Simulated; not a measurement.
# Se4CrNb2, PBE: a self-consistent calculation at fixed positions

Program: an electronic-structure code (development build), plane waves with its own PAW datasets. The cell is strained, with displaced atoms. It was generated, and needn't be a real material.

## Input

Lengths are in Å, energies in eV and positions fractional. Keys for the starting density, mixing and convergence are left out.

```yaml
crystal:
  lattice:
    - [-0.063346, 3.436316, -0.032936]
    - [4.055081, -1.842469, 5.476348]
    - [2.926842, -0.003346, -5.350264]
  atoms:
    - { symbol: Se, position: [0.656644, 0.29648, 0.001649] }
    - { symbol: Se, position: [0.397246, 0.744723, 0.038518] }
    - { symbol: Cr, position: [0.040647, 0.996287, 0.002036] }
    - { symbol: Se, position: [0.895933, 0.796249, 0.567822] }
    - { symbol: Se, position: [0.14145, 0.22668, 0.442491] }
    - { symbol: Nb, position: [0.277838, 0.528142, 0.304542] }
    - { symbol: Nb, position: [0.715104, 0.469155, 0.66244] }
kpoints:
  mp_grid: { grid: [6, 3, 3], shift: [0.0, 0.5, 0.5] }
magnetization:
  spin_polarized: false
scf:
  occupations: { method: fermi_dirac }
  lower_state_search: "off"
hamiltonian:
  pseudopotentials: { kind: paw }
  xc: pbe
basis:
  ecutwfc: 420
```

## Result

- Free energy: -34361.5304 eV per cell, -4908.7901 eV per atom (its zero depends on the PAW datasets)
- Energy extrapolated to zero smearing: -34361.4325 eV per cell
- Valence electrons: 104
- k-points at the start of the run: 28
- Spin: not polarised

Electrons near each atom are the smooth valence density's integral over a sphere (radii in Å: Se 1.40, Cr 1.40, Nb 1.40). The spheres may overlap, only waves up to 11 Å⁻¹ are summed, and the values aren't ionic charges.

| Atom | Electrons |
|---|---|
| Se 1 | 15.31 |
| Se 2 | 15.20 |
| Cr 3 | 13.44 |
| Se 4 | 15.38 |
| Se 5 | 15.62 |
| Nb 6 | 11.73 |
| Nb 7 | 11.73 |

Long-wave Fourier components of the smooth valence density, as its integral over the cell times exp(-iG·r), in electrons:

| h k l | d, Å | Re | Im |
|---|---|---|---|
| 0 1 0 | 6.146 | -7.30 | 0.27 |
| 0 0 1 | 5.529 | 4.87 | -3.77 |
| 0 1 -1 | 5.395 | 14.7 | -0.26 |
| 0 1 1 | 3.450 | 4.90 | 2.87 |
| 0 2 -1 | 3.353 | 11.0 | 0.95 |
| 1 -1 0 | 3.343 | 15.1 | -3.09 |
| 1 0 0 | 3.273 | 7.40 | -1.85 |
| 0 2 0 | 3.073 | -17.6 | 9.00 |
| 0 1 -2 | 3.048 | -0.63 | -2.59 |
| 1 -1 1 | 2.992 | -2.09 | 1.50 |
| 1 0 -1 | 2.992 | 0.71 | -2.02 |
| 0 0 2 | 2.765 | 35.2 | -7.80 |
| 1 -1 -1 | 2.746 | -36.9 | -2.29 |
| 1 -2 1 | 2.713 | 29.6 | -4.82 |

This state isn't known to be the ground state.
